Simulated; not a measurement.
# NClSr2, RPBE: a self-consistent calculation at fixed positions

Program: an electronic-structure code (development build), plane waves with its own PAW datasets. The cell is a slab in vacuum. It was generated, and needn't be a real material.

## Input

Lengths are in Å, energies in eV and positions fractional. Keys for the starting density, mixing and convergence are left out.

```yaml
crystal:
  lattice:
    - [6.751473, 0.0, 0.0]
    - [1.266612, 7.251039, 0.0]
    - [0.0, 0.0, 18.25977541]
  atoms:
    - { symbol: "N", position: [0.805491, 0.551742, 0.51639822] }
    - { symbol: Cl, position: [0.073897, 0.022189, 0.46550408] }
    - { symbol: Sr, position: [0.460097, 0.732269, 0.49880544] }
    - { symbol: Sr, position: [0.186508, 0.370956, 0.53449592] }
kpoints:
  mp_grid: { grid: [3, 3, 1], shift: [0.0, 0.5, 0.0] }
magnetization:
  spin_polarized: false
scf:
  occupations: { method: gaussian, width: 0.0818 }
  lower_state_search: "off"
hamiltonian:
  pseudopotentials: { kind: paw }
  xc: rpbe
efield:
  axis: 3
  dipole_correction: true
  amplitude: -0.008
basis:
  ecutwfc: 420
```

## Result

- Free energy: -8570.0090 eV per cell, -2142.5022 eV per atom (its zero depends on the PAW datasets)
- Energy extrapolated to zero smearing: -8569.9892 eV per cell
- Valence electrons: 32
- k-points at the start of the run: 5
- Spin: not polarised

Electrons near each atom are the smooth valence density's integral over a sphere (radii in Å: N 1.02, Cl 1.28, Sr 1.40). The spheres may overlap, only waves up to 11 Å⁻¹ are summed, and the values aren't ionic charges.

| Atom | Electrons |
|---|---|
| N 1 | 4.38 |
| Cl 2 | 6.17 |
| Sr 3 | 8.00 |
| Sr 4 | 7.95 |

Long-wave Fourier components of the smooth valence density, as the integral over the cell of the density times exp(-iG·r), in electrons:

| h k l | d, Å | Re | Im |
|---|---|---|---|
| 0 0 1 | 18.260 | -30.9 | 0.99 |
| 0 0 2 | 9.130 | 27.8 | -1.80 |
| 0 1 0 | 7.251 | -5.08 | 2.92 |
| 0 1 1 | 6.739 | 5.83 | -6.12 |
| 0 1 -1 | 6.739 | 4.12 | 0.09 |
| 1 0 0 | 6.651 | 2.95 | -7.10 |
| 1 0 1 | 6.249 | -2.34 | 6.36 |
| 1 0 -1 | 6.249 | -3.03 | 7.15 |
| 0 0 3 | 6.087 | -23.5 | 2.37 |
| 0 1 2 | 5.678 | -6.29 | 8.97 |
| 0 1 -2 | 5.678 | -3.10 | -2.45 |
| 1 1 0 | 5.385 | -2.14 | -11.3 |
| 1 0 2 | 5.376 | 1.31 | -5.13 |
| 1 0 -2 | 5.376 | 2.58 | -6.48 |

This state isn't known to be the ground state.
